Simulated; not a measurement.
# CaNi4P3, HSE06: a self-consistent calculation at fixed positions

Program: an electronic-structure code (development build), plane waves with its own PAW datasets. The cell is a known structure type with other elements put in, at an estimated volume. It was generated, and needn't be a real material.

## Input

Lengths are in Å, energies in eV and positions fractional. Keys for the starting density, mixing and convergence are left out.

```yaml
crystal:
  lattice:
    - [3.932237, 0.0, 0.0]
    - [0.0, 3.932237, 0.0]
    - [0.0, 0.0, 7.209215]
  atoms:
    - { symbol: Ca, position: [0.0, 0.0, 0.5] }
    - { symbol: Ni, position: [0.5, 0.0, 0.17411] }
    - { symbol: Ni, position: [0.0, 0.5, 0.17411] }
    - { symbol: Ni, position: [0.5, 0.0, 0.82589] }
    - { symbol: Ni, position: [0.0, 0.5, 0.82589] }
    - { symbol: P, position: [0.0, 0.0, 0.0] }
    - { symbol: P, position: [0.5, 0.5, 0.3508] }
    - { symbol: P, position: [0.5, 0.5, 0.6492] }
kpoints:
  mp_grid: { grid: [3, 3, 2], shift: [0, 0, 0] }
magnetization:
  spin_polarized: false
scf:
  occupations: { method: fermi_dirac }
hamiltonian:
  pseudopotentials: { kind: paw }
  xc: hse06
basis:
  ecutwfc: 420
```

## Result

The hybrid ran on the mesh above. Its free energy and density were then corrected to a 5×5×3 mesh, by adding the change that a PBE run showed between the two meshes.

- Free energy: -27442.0978 eV per cell, -3430.2622 eV per atom (its zero depends on the PAW datasets)
- Valence electrons: 97
- k-points at the start of the run: 6
- Spin: not polarised

Electrons near each atom are the smooth valence density's integral over a sphere (radii in Å: Ca 1.40, Ni 1.38, P 1.39). The spheres may overlap, only waves up to 11 Å⁻¹ are summed, and the values aren't ionic charges.

| Atom | Electrons |
|---|---|
| Ca 1 | 8.61 |
| Ni 2 | 17.97 |
| Ni 3 | 17.97 |
| Ni 4 | 17.97 |
| Ni 5 | 17.97 |
| P 6 | 4.93 |
| P 7 | 4.95 |
| P 8 | 4.95 |

Long-wave Fourier components of the smooth valence density, as its integral over the cell times exp(-iG·r), in electrons:

| h k l | d, Å | Re | Im |
|---|---|---|---|
| 0 0 1 | 7.209 | 21.8 | 0.00 |
| 0 1 0 | 3.932 | 4.05 | 0.00 |
| 1 0 0 | 3.932 | 4.05 | 0.00 |
| 0 0 2 | 3.605 | -26.8 | 0.00 |
| 0 1 1 | 3.452 | -1.32 | 0.00 |
| 0 1 -1 | 3.452 | -1.32 | 0.00 |
| 1 0 1 | 3.452 | -1.32 | 0.00 |
| 1 0 -1 | 3.452 | -1.32 | 0.00 |
| 1 1 0 | 2.780 | -43.1 | 0.00 |
| 1 -1 0 | 2.780 | -43.1 | 0.00 |
| 0 1 2 | 2.657 | 6.98 | 0.00 |
| 0 1 -2 | 2.657 | 6.98 | 0.00 |
| 1 0 2 | 2.657 | 6.98 | 0.00 |
| 1 0 -2 | 2.657 | 6.98 | 0.00 |

This state isn't known to be the ground state.
